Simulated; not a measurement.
# Fe2Si2Sm2, r2SCAN +U: a self-consistent calculation at fixed positions

Program: an electronic-structure code (development build), plane waves with its own PAW datasets. The cell is a known structure type with other elements put in, at an estimated volume. It was generated, and needn't be a real material.

## Input

Lengths are in Å, energies in eV and positions fractional. Keys for the starting density, mixing and convergence are left out.

```yaml
crystal:
  lattice:
    - [4.07549045, 0.0, 0.0]
    - [0.0, 4.07549045, 0.0]
    - [0.0, 0.0, 6.43210652]
  atoms:
    - { symbol: Fe, position: [0.75, 0.25, 0.0] }
    - { symbol: Fe, position: [0.25, 0.75, 0.0] }
    - { symbol: Si, position: [0.25, 0.25, 0.175] }
    - { symbol: Si, position: [0.75, 0.75, 0.825] }
    - { symbol: Sm, position: [0.25, 0.25, 0.679] }
    - { symbol: Sm, position: [0.75, 0.75, 0.321] }
kpoints:
  mp_grid: { grid: [5, 5, 3], shift: [0.0, 0.0, 0.5] }
magnetization:
  spin_polarized: true
scf:
  occupations: { method: fermi_dirac }
hamiltonian:
  pseudopotentials: { kind: paw }
  xc: r2scan
  hubbard:
    projectors: all-electron-ortho-atomic
    sites: [{ species: Sm, l: f, u: 8.06, j: 0.76 }]
basis:
  ecutwfc: 500
```

## Result

- Free energy: -26767.5712 eV per cell, -4461.2619 eV per atom (its zero depends on the PAW datasets)
- Energy extrapolated to zero smearing: -26767.4959 eV per cell
- Valence electrons: 72
- k-points at the start of the run: 38 (the crystal's symmetry wasn't imposed)
- Spin: collinear
- Total spin moment of the cell: about -10.8 μB

Electrons near each atom are the smooth valence density's integral over a sphere (radii in Å: Fe 1.40, Si 1.40, Sm 1.40). The spheres may overlap, only waves up to 11 Å⁻¹ are summed, and the values aren't ionic charges. The spin moments are the program's own, from other spheres that don't overlap.

| Atom | Electrons | Spin moment, μB |
|---|---|---|
| Fe 1 | 16.19 | -1.42 |
| Fe 2 | 16.19 | 1.54 |
| Si 3 | 3.82 | 0.03 |
| Si 4 | 3.82 | 0.03 |
| Sm 5 | 13.69 | -5.15 |
| Sm 6 | 13.69 | -5.15 |

Long-wave Fourier components of the smooth valence density, as its integral over the cell times exp(-iG·r), in electrons:

| h k l | d, Å | Re | Im |
|---|---|---|---|
| 0 0 1 | 6.432 | 20.7 | 0.00 |
| 0 1 1 | 3.443 | 14.7 | 0.02 |
| 0 1 -1 | 3.443 | -14.7 | 0.02 |
| 1 0 1 | 3.443 | 14.7 | -0.02 |
| 1 0 -1 | 3.443 | -14.7 | -0.02 |
| 0 0 2 | 3.216 | 10.6 | 0.00 |
| 1 1 0 | 2.882 | 4.06 | 0.00 |
| 1 -1 0 | 2.882 | -4.06 | 0.00 |
| 1 1 1 | 2.630 | 26.9 | 0.00 |
| 1 1 -1 | 2.630 | 26.9 | 0.00 |
| 1 -1 1 | 2.630 | -26.9 | 0.00 |
| 1 -1 -1 | 2.630 | -26.9 | 0.00 |
| 0 1 2 | 2.525 | -11.9 | -0.03 |
| 0 1 -2 | 2.525 | 11.9 | -0.03 |

This state isn't known to be the ground state. An open f shell has many self-consistent states, and a run often ends in a higher one.
